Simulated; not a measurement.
# KS2Fe, a composed functional: a self-consistent calculation at fixed positions

Program: an electronic-structure code (development build), plane waves with its own PAW datasets. The cell is a known structure type with other elements put in, at an estimated volume. It was generated, and needn't be a real material.

## Input

Lengths are in Å, energies in eV and positions fractional. Keys for the starting density, mixing and convergence are left out.

```yaml
crystal:
  lattice:
    - [3.472374, 0.0, 0.0]
    - [-1.736187, 3.00717, 0.0]
    - [-1.736187, 1.00239, 8.076977]
  atoms:
    - { symbol: K, position: [0.5, 0.5, 0.5] }
    - { symbol: S, position: [0.264, 0.736, 0.792] }
    - { symbol: S, position: [0.736, 0.264, 0.208] }
    - { symbol: Fe, position: [0.0, 0.0, 0.0], spin: 4.0 }
kpoints:
  mp_grid: { grid: [6, 6, 3], shift: [0, 0, 0] }
magnetization:
  spin_polarized: true
scf:
  occupations: { method: fermi_dirac, width: 0.0235 }
hamiltonian:
  pseudopotentials: { kind: paw }
  xc:
    exchange: hjs_pbesol
    correlation: pbesol
    exx: { coeff: 0.316, omega: 0.193 }
basis:
  ecutwfc: 420
```

## Result

- Free energy: -7770.5022 eV per cell, -1942.6256 eV per atom (its zero depends on the PAW datasets)
- Energy extrapolated to zero smearing: -7770.5022 eV per cell
- Valence electrons: 37
- k-points at the start of the run: 34
- Spin: collinear
- Total spin moment of the cell: about 5.0 μB

Electrons near each atom are the smooth valence density's integral over a sphere (radii in Å: K 1.40, S 1.32, Fe 1.40). The spheres may overlap, only waves up to 11 Å⁻¹ are summed, and the values aren't ionic charges. The spin moments are the program's own, from other spheres that don't overlap.

| Atom | Electrons | Spin moment, μB |
|---|---|---|
| K 1 | 7.89 | 0.02 |
| S 2 | 5.30 | 0.34 |
| S 3 | 5.30 | 0.34 |
| Fe 4 | 14.76 | 4.07 |

Long-wave Fourier components of the smooth valence density, as the integral over the cell of the density times exp(-iG·r), in electrons:

| h k l | d, Å | Re | Im |
|---|---|---|---|
| 0 0 1 | 8.077 | 9.83 | 0.00 |
| 0 0 2 | 4.038 | 12.0 | 0.00 |
| 0 1 0 | 2.984 | 5.62 | 0.00 |
| 1 0 0 | 2.984 | 5.62 | 0.00 |
| 1 -1 -1 | 2.984 | 5.62 | 0.00 |
| 0 1 1 | 2.919 | 11.0 | 0.00 |
| 1 0 -1 | 2.919 | 11.0 | 0.00 |
| 1 -1 0 | 2.919 | 11.0 | 0.00 |
| 0 1 -1 | 2.693 | 19.0 | 0.00 |
| 1 0 1 | 2.693 | 19.0 | 0.00 |
| 1 -1 -2 | 2.693 | 19.0 | 0.00 |
| 0 0 3 | 2.692 | 2.92 | 0.00 |
| 0 1 2 | 2.555 | 4.25 | 0.00 |
| 1 0 -2 | 2.555 | 4.25 | 0.00 |

This state isn't known to be the ground state. A hybrid can settle in a wrong state on a partly filled d or f shell, so these values are doubtful.
